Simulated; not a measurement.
# Ru2TbSi2, PBE: a self-consistent calculation at fixed positions

Program: an electronic-structure code (development build), plane waves with its own PAW datasets. The cell matches entry 1538172 of the Crystallography Open Database, at 0.966 times its volume per atom.

## Input

Lengths are in Å, energies in eV and positions fractional. Keys for the starting density, mixing and convergence are left out.

```yaml
crystal:
  lattice:
    - [-2.05385241, 2.05385241, 4.73068035]
    - [2.05385241, -2.05385241, 4.73068035]
    - [2.05385241, 2.05385241, -4.73068035]
  atoms:
    - { symbol: Ru, position: [0.75, 0.25, 0.5], spin: 1.0 }
    - { symbol: Ru, position: [0.25, 0.75, 0.5], spin: -1.0 }
    - { symbol: Tb, position: [0.0, 0.0, 0.0], spin: -3.0 }
    - { symbol: Si, position: [0.371, 0.371, 0.0], spin: 0.6 }
    - { symbol: Si, position: [0.629, 0.629, 0.0], spin: 0.6 }
kpoints:
  mp_grid: { grid: [5, 5, 6], shift: [0.5, 0.5, 0.0] }
magnetization:
  spin_polarized: true
scf:
  occupations: { method: fermi_dirac }
hamiltonian:
  pseudopotentials: { kind: paw }
  xc: pbe
basis:
  ecutwfc: 420
```

## Result

- Free energy: -22977.1018 eV per cell, -4595.4204 eV per atom (its zero depends on the PAW datasets)
- Valence electrons: 59
- Spin: collinear
- Total spin moment of the cell: about -6.0 μB

Electrons near each atom are the smooth valence density's integral over a sphere (radii in Å: Ru 1.40, Tb 1.40, Si 1.40). The spheres may overlap, only waves up to 11 Å⁻¹ are summed, and the values aren't ionic charges. The spin moments are the program's own, from other spheres that don't overlap.

| Atom | Electrons | Spin moment, μB |
|---|---|---|
| Ru 1 | 15.58 | -0.02 |
| Ru 2 | 15.58 | -0.02 |
| Tb 3 | 16.76 | -5.91 |
| Si 4 | 4.13 | 0.01 |
| Si 5 | 4.13 | 0.01 |

Long-wave Fourier components of the smooth valence density, as its integral over the cell times exp(-iG·r), in electrons:

| h k l | d, Å | Re | Im |
|---|---|---|---|
| 1 1 -1 | 4.731 | -11.2 | 0.00 |
| 0 1 0 | 3.768 | 10.9 | 0.00 |
| 0 1 -1 | 3.768 | 10.9 | 0.00 |
| 1 0 0 | 3.768 | 10.9 | 0.00 |
| 1 0 -1 | 3.768 | 10.9 | 0.00 |
| 0 0 1 | 2.905 | -5.59 | 0.00 |
| 1 -1 0 | 2.905 | -5.59 | 0.00 |
| 1 2 -2 | 2.502 | 10.7 | 0.00 |
| 1 2 -1 | 2.502 | 10.7 | 0.00 |
| 2 1 -2 | 2.502 | 10.7 | 0.00 |
| 2 1 -1 | 2.502 | 10.7 | 0.00 |
| 0 2 -1 | 2.475 | 25.3 | 0.00 |
| 1 1 0 | 2.475 | 25.3 | 0.00 |
| 1 1 -2 | 2.475 | 25.3 | 0.00 |

This state isn't known to be the ground state. An open f shell has many self-consistent states, and a run often ends in a higher one.
